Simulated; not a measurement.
# Bi4I2O8Lu2Si, r2SCAN: a self-consistent calculation at fixed positions

Program: an electronic-structure code (development build), plane waves with its own PAW datasets. The cell is a crystal's, with a point defect. It was generated, and needn't be a real material.

## Input

Lengths are in Å, energies in eV and positions fractional. Keys for the starting density, mixing and convergence are left out.

```yaml
crystal:
  lattice:
    - [8.236613, -0.06049, -0.163931]
    - [-0.030245, 3.902591, -0.054883]
    - [3.916234, -0.16555, 9.935737]
  atoms:
    - { symbol: Bi, position: [0.381467, 0.500801, 0.744558] }
    - { symbol: Bi, position: [0.880579, 0.488837, 0.744523] }
    - { symbol: Bi, position: [0.119076, 0.49901, 0.265105] }
    - { symbol: Bi, position: [0.61435, 0.509313, 0.260533] }
    - { symbol: I, position: [0.254533, 0.993656, 0.497539] }
    - { symbol: I, position: [0.748235, 0.021545, 0.489784] }
    - { symbol: O, position: [0.326313, 0.99154, 0.864539] }
    - { symbol: O, position: [0.822156, 0.00422, 0.849194] }
    - { symbol: O, position: [0.07148, 0.518399, 0.856495] }
    - { symbol: O, position: [0.567214, 0.494276, 0.86354] }
    - { symbol: O, position: [0.180311, 0.991414, 0.137456] }
    - { symbol: O, position: [0.684026, 0.009156, 0.139844] }
    - { symbol: O, position: [0.433034, 0.481651, 0.143462] }
    - { symbol: O, position: [0.926354, 0.513765, 0.145229] }
    - { symbol: Lu, position: [0.008934, 0.996307, 0.996776] }
    - { symbol: Lu, position: [0.501363, 0.011845, 0.001733] }
    - { symbol: Si, position: [0.907865, 0.531693, 0.48675] }
kpoints:
  mp_grid: { grid: [3, 5, 2], shift: [0.5, 0.5, 0.0] }
magnetization:
  spin_polarized: false
scf:
  occupations: { method: cold, width: 0.0588 }
  lower_state_search: "off"
hamiltonian:
  pseudopotentials: { kind: paw }
  xc: r2scan
total_charge: 1
basis:
  ecutwfc: 500
```

## Result

- Free energy: -99389.7712 eV per cell, -5846.4571 eV per atom (its zero depends on the PAW datasets)
- Energy extrapolated to zero smearing: -99389.7723 eV per cell
- Valence electrons: 195
- k-points at the start of the run: 16
- Spin: not polarised

Electrons near each atom are the smooth valence density's integral over a sphere (radii in Å: Bi 1.40, I 1.40, O 0.95, Lu 1.40, Si 1.40). The spheres may overlap, only waves up to 11 Å⁻¹ are summed, and the values aren't ionic charges.

| Atom | Electrons |
|---|---|
| Bi 1 | 12.56 |
| Bi 2 | 12.69 |
| Bi 3 | 12.70 |
| Bi 4 | 12.58 |
| I 5 | 15.07 |
| I 6 | 15.31 |
| O 7 | 5.64 |
| O 8 | 5.65 |
| O 9 | 5.64 |
| O 10 | 5.63 |
| O 11 | 5.60 |
| O 12 | 5.62 |
| O 13 | 5.63 |
| O 14 | 5.60 |
| Lu 15 | 22.63 |
| Lu 16 | 22.68 |
| Si 17 | 3.85 |

Long-wave Fourier components of the smooth valence density, as its integral over the cell times exp(-iG·r), in electrons:

| h k l | d, Å | Re | Im |
|---|---|---|---|
| 0 0 1 | 10.009 | 38.7 | -1.32 |
| 1 0 0 | 7.723 | 1.62 | 0.51 |
| 1 0 1 | 7.507 | -2.23 | -1.78 |
| 1 0 -1 | 5.289 | -3.06 | -3.06 |
| 1 0 2 | 5.084 | 0.37 | 0.84 |
| 0 0 2 | 5.004 | 18.0 | 4.97 |
| 2 0 1 | 4.115 | 23.8 | -2.99 |
| 0 1 0 | 3.901 | 22.2 | -1.52 |
| 2 0 0 | 3.861 | 19.1 | 0.30 |
| 2 0 2 | 3.753 | 15.8 | -1.99 |
| 0 1 -1 | 3.670 | 18.3 | 0.31 |
| 1 0 -2 | 3.659 | 0.82 | -2.33 |
| 0 1 1 | 3.601 | 19.2 | -0.24 |
| 1 0 3 | 3.544 | 2.01 | -2.63 |

This state isn't known to be the ground state.
